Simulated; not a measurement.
# S6Si2Tl2, PBE: a self-consistent calculation at fixed positions

Program: an electronic-structure code (development build), plane waves with its own PAW datasets. The cell is a known structure type with other elements put in, then strained and with its atoms displaced. It was generated, and needn't be a real material.

## Input

Lengths are in Å, energies in eV and positions fractional. Keys for the starting density, mixing and convergence are left out.

```yaml
crystal:
  lattice:
    - [-3.026227, -0.299986, 6.507369]
    - [6.033589, -0.039467, -0.231238]
    - [1.464929, 6.044855, 2.838406]
  atoms:
    - { symbol: S, position: [0.078287, 0.097845, 0.86533] }
    - { symbol: S, position: [0.936425, 0.447665, 0.144694] }
    - { symbol: Si, position: [0.726863, 0.821264, 0.038274] }
    - { symbol: Si, position: [0.768608, 0.347434, 0.945456] }
    - { symbol: S, position: [0.521577, 0.965203, 0.101869] }
    - { symbol: S, position: [0.631015, 0.569765, 0.891165] }
    - { symbol: S, position: [0.691869, 0.579822, 0.341434] }
    - { symbol: S, position: [0.024621, 0.410643, 0.66991] }
    - { symbol: Tl, position: [0.117887, 0.0787, 0.345922] }
    - { symbol: Tl, position: [0.469858, 0.942651, 0.650125] }
kpoints:
  mp_grid: { grid: [3, 4, 3], shift: [0.0, 0.5, 0.5] }
magnetization:
  spin_polarized: false
scf:
  occupations: { method: fermi_dirac, width: 0.0599 }
  lower_state_search: "off"
hamiltonian:
  pseudopotentials: { kind: paw }
  xc: pbe
basis:
  ecutwfc: 420
```

## Result

- Free energy: -29573.8995 eV per cell, -2957.3899 eV per atom (its zero depends on the PAW datasets)
- Energy extrapolated to zero smearing: -29573.8542 eV per cell
- Valence electrons: 70
- k-points at the start of the run: 18
- Spin: not polarised

Electrons near each atom are the smooth valence density's integral over a sphere (radii in Å: S 1.32, Si 1.40, Tl 1.40). The spheres may overlap, only waves up to 11 Å⁻¹ are summed, and the values aren't ionic charges.

| Atom | Electrons |
|---|---|
| S 1 | 5.38 |
| S 2 | 5.43 |
| Si 3 | 4.57 |
| Si 4 | 4.67 |
| S 5 | 5.72 |
| S 6 | 5.79 |
| S 7 | 5.31 |
| S 8 | 5.38 |
| Tl 9 | 11.12 |
| Tl 10 | 11.12 |

Long-wave Fourier components of the smooth valence density, as its integral over the cell times exp(-iG·r), in electrons:

| h k l | d, Å | Re | Im |
|---|---|---|---|
| 0 0 1 | 6.191 | 1.97 | 0.20 |
| 1 0 0 | 5.901 | 1.17 | 3.92 |
| 1 -1 0 | 5.539 | -0.30 | -0.42 |
| 1 0 1 | 5.446 | 0.79 | 2.35 |
| 0 1 0 | 5.026 | 9.78 | -2.38 |
| 0 1 1 | 4.829 | -8.19 | 1.00 |
| 1 -1 -1 | 4.189 | 5.69 | 10.9 |
| 1 -1 1 | 4.069 | -5.57 | -9.17 |
| 1 0 -1 | 3.630 | -0.91 | 14.6 |
| 2 -1 0 | 3.470 | 12.5 | -2.38 |
| 1 1 1 | 3.406 | -0.23 | -0.90 |
| 0 1 -1 | 3.362 | -3.55 | -0.12 |
| 2 -1 1 | 3.338 | -12.6 | 2.63 |
| 1 0 2 | 3.317 | -2.19 | 13.7 |

This state isn't known to be the ground state.
